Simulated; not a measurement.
# SrGaHSi, r2SCAN: a self-consistent calculation at fixed positions

Program: an electronic-structure code (development build), plane waves with its own PAW datasets. The cell matches entry 4124020 of the Crystallography Open Database, at 1.040 times its volume per atom.

## Input

Lengths are in Å, energies in eV and positions fractional. Keys for the starting density, mixing and convergence are left out.

```yaml
crystal:
  lattice:
    - [2.121751, 3.67498, 0.0]
    - [-2.121751, 3.67498, 0.0]
    - [0.0, 0.0, 5.068676]
  atoms:
    - { symbol: Sr, position: [0.0, 0.0, 0.0] }
    - { symbol: Ga, position: [0.6667, 0.6666, 0.5494] }
    - { symbol: H, position: [0.6667, 0.6666, 0.9031] }
    - { symbol: Si, position: [0.3333, 0.3334, 0.4444] }
kpoints:
  mp_grid: { grid: [5, 5, 4], shift: [0.0, 0.0, 0.5] }
magnetization:
  spin_polarized: false
scf:
  occupations: { method: fermi_dirac, width: 0.0904 }
  lower_state_search: "off"
hamiltonian:
  pseudopotentials: { kind: paw }
  xc: r2scan
basis:
  ecutwfc: 500
```

## Result

- Free energy: -8002.3663 eV per cell, -2000.5916 eV per atom (its zero depends on the PAW datasets)
- Energy extrapolated to zero smearing: -8002.3661 eV per cell
- Valence electrons: 28
- k-points at the start of the run: 30
- Spin: not polarised

Electrons near each atom are the smooth valence density's integral over a sphere (radii in Å: Sr 1.40, Ga 1.40, H 0.66, Si 1.40). The spheres may overlap, only waves up to 11 Å⁻¹ are summed, and the values aren't ionic charges.

| Atom | Electrons |
|---|---|
| Sr 1 | 8.02 |
| Ga 2 | 12.21 |
| H 3 | 0.68 |
| Si 4 | 3.30 |

Long-wave Fourier components of the smooth valence density, as its integral over the cell times exp(-iG·r), in electrons:

| h k l | d, Å | Re | Im |
|---|---|---|---|
| 0 0 1 | 5.069 | -5.21 | 3.01 |
| 0 1 0 | 3.675 | -0.70 | 7.83 |
| 1 0 0 | 3.675 | -0.69 | 7.84 |
| 1 1 0 | 3.675 | -0.69 | -7.84 |
| 0 1 1 | 2.975 | 5.96 | -7.48 |
| 0 1 -1 | 2.975 | 12.2 | -4.70 |
| 1 0 1 | 2.975 | 5.96 | -7.48 |
| 1 0 -1 | 2.975 | 12.2 | -4.70 |
| 1 1 1 | 2.975 | 12.2 | 4.70 |
| 1 1 -1 | 2.975 | 5.96 | 7.48 |
| 0 0 2 | 2.534 | 11.0 | -3.88 |
| 1 -1 0 | 2.122 | 10.5 | 0.00 |
| 1 2 0 | 2.122 | 10.5 | 0.00 |
| 2 1 0 | 2.122 | 10.5 | 0.00 |

This state isn't known to be the ground state.
